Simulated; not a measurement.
# Br3NLi6, PBE: a self-consistent calculation at fixed positions

Program: an electronic-structure code (development build), plane waves with its own PAW datasets. The cell is strained, with displaced atoms. It was generated, and needn't be a real material.

## Input

Lengths are in Å, energies in eV and positions fractional. Keys for the starting density, mixing and convergence are left out.

```yaml
crystal:
  lattice:
    - [0.014307, 4.585528, 4.510302]
    - [4.483367, 0.141766, 4.382844]
    - [4.519228, 4.49393, 0.105905]
  atoms:
    - { symbol: Br, position: [0.013215, 0.982239, 0.019253] }
    - { symbol: Br, position: [0.722496, 0.75464, 0.748476] }
    - { symbol: Br, position: [0.237757, 0.238715, 0.254339] }
    - { symbol: "N", position: [0.531039, 0.481132, 0.48506] }
    - { symbol: Li, position: [0.324799, 0.688978, 0.304345] }
    - { symbol: Li, position: [0.339698, 0.68781, 0.678205] }
    - { symbol: Li, position: [0.707598, 0.318103, 0.671314] }
    - { symbol: Li, position: [0.723004, 0.308396, 0.310146] }
    - { symbol: Li, position: [0.350763, 0.293155, 0.70452] }
    - { symbol: Li, position: [0.692415, 0.706981, 0.288353] }
kpoints:
  mp_grid: { grid: [4, 4, 4], shift: [0.0, 0.0, 0.5] }
magnetization:
  spin_polarized: false
scf:
  occupations: { method: fermi_dirac }
  lower_state_search: "off"
hamiltonian:
  pseudopotentials: { kind: paw }
  xc: pbe
basis:
  ecutwfc: 420
```

## Result

- Free energy: -9970.1480 eV per cell, -997.0148 eV per atom (its zero depends on the PAW datasets)
- Energy extrapolated to zero smearing: -9970.1480 eV per cell
- Valence electrons: 44
- k-points at the start of the run: 32
- Spin: not polarised

Electrons near each atom are the smooth valence density's integral over a sphere (radii in Å: Br 1.40, N 1.02, Li 1.40). The spheres may overlap, only waves up to 11 Å⁻¹ are summed, and the values aren't ionic charges.

| Atom | Electrons |
|---|---|
| Br 1 | 6.12 |
| Br 2 | 6.07 |
| Br 3 | 6.06 |
| N 4 | 5.21 |
| Li 5 | 3.41 |
| Li 6 | 3.23 |
| Li 7 | 3.75 |
| Li 8 | 4.00 |
| Li 9 | 3.76 |
| Li 10 | 3.53 |

Long-wave Fourier components of the smooth valence density, as its integral over the cell times exp(-iG·r), in electrons:

| h k l | d, Å | Re | Im |
|---|---|---|---|
| 1 1 1 | 5.241 | -5.40 | 0.05 |
| 1 0 0 | 5.219 | -5.65 | 1.28 |
| 0 0 1 | 5.075 | -4.89 | -1.36 |
| 0 1 0 | 5.021 | -3.97 | 0.03 |
| 0 1 1 | 4.494 | 5.62 | 1.04 |
| 1 0 1 | 4.464 | 5.47 | -3.70 |
| 1 1 0 | 4.389 | 5.67 | -2.55 |
| 2 1 1 | 3.216 | 12.4 | 0.04 |
| 1 1 2 | 3.185 | 12.1 | 0.44 |
| 1 -1 0 | 3.149 | 11.4 | -0.91 |
| 1 0 -1 | 3.148 | 11.7 | 0.21 |
| 1 2 1 | 3.132 | 11.8 | 1.98 |
| 0 1 -1 | 3.050 | 10.7 | 1.21 |
| 2 1 2 | 2.737 | -2.18 | 0.35 |

This state isn't known to be the ground state.
